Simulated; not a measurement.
# SiCs2F6, r2SCAN: a self-consistent calculation at fixed positions

Program: an electronic-structure code (development build), plane waves with its own PAW datasets. The cell is strained, with displaced atoms. It was generated, and needn't be a real material.

## Input

Lengths are in Å, energies in eV and positions fractional. Keys for the starting density, mixing and convergence are left out.

```yaml
crystal:
  lattice:
    - [0.035347, 4.438502, 4.3751]
    - [4.52529, -0.128181, 4.538629]
    - [4.463943, 4.540683, -0.066834]
  atoms:
    - { symbol: Si, position: [0.997887, 0.000593, 0.016258] }
    - { symbol: Cs, position: [0.243047, 0.242105, 0.257224] }
    - { symbol: Cs, position: [0.762378, 0.750809, 0.746858] }
    - { symbol: F, position: [0.782673, 0.226862, 0.205687] }
    - { symbol: F, position: [0.205158, 0.804846, 0.2075] }
    - { symbol: F, position: [0.189989, 0.80858, 0.800705] }
    - { symbol: F, position: [0.792983, 0.196891, 0.794123] }
    - { symbol: F, position: [0.206169, 0.21001, 0.793769] }
    - { symbol: F, position: [0.786423, 0.791416, 0.203543] }
kpoints:
  mp_grid: { grid: [4, 4, 4], shift: [0.0, 0.0, 0.0] }
magnetization:
  spin_polarized: false
scf:
  occupations: { method: fermi_dirac, width: 0.013 }
  lower_state_search: "off"
hamiltonian:
  pseudopotentials: { kind: paw }
  xc: r2scan
basis:
  ecutwfc: 500
```

## Result

- Free energy: -16880.9079 eV per cell, -1875.6564 eV per atom (its zero depends on the PAW datasets)
- Energy extrapolated to zero smearing: -16880.9079 eV per cell
- Valence electrons: 64
- k-points at the start of the run: 36
- Spin: not polarised

Electrons near each atom are the smooth valence density's integral over a sphere (radii in Å: Si 1.40, Cs 1.40, F 0.96). The spheres may overlap, only waves up to 11 Å⁻¹ are summed, and the values aren't ionic charges.

| Atom | Electrons |
|---|---|
| Si 1 | 4.65 |
| Cs 2 | 6.69 |
| Cs 3 | 6.69 |
| F 4 | 6.72 |
| F 5 | 6.74 |
| F 6 | 6.74 |
| F 7 | 6.71 |
| F 8 | 6.72 |
| F 9 | 6.72 |

Long-wave Fourier components of the smooth valence density, as the integral over the cell of the density times exp(-iG·r), in electrons:

| h k l | d, Å | Re | Im |
|---|---|---|---|
| 0 1 0 | 5.339 | 13.6 | -0.46 |
| 0 0 1 | 5.242 | 12.8 | -0.19 |
| 1 1 1 | 5.142 | 10.5 | -0.20 |
| 1 0 0 | 5.087 | 13.4 | 0.47 |
| 1 0 1 | 4.549 | 5.77 | 1.40 |
| 1 1 0 | 4.485 | 5.59 | -0.57 |
| 0 1 1 | 4.476 | 5.99 | 1.06 |
| 0 1 -1 | 3.278 | 0.15 | -0.59 |
| 1 2 1 | 3.203 | -0.90 | 1.23 |
| 1 -1 0 | 3.199 | 0.24 | -1.95 |
| 1 1 2 | 3.183 | -0.73 | 0.85 |
| 1 0 -1 | 3.135 | -0.36 | -0.96 |
| 2 1 1 | 3.116 | -1.45 | -0.29 |
| 1 -1 1 | 2.784 | -2.08 | 0.44 |

This state isn't known to be the ground state.
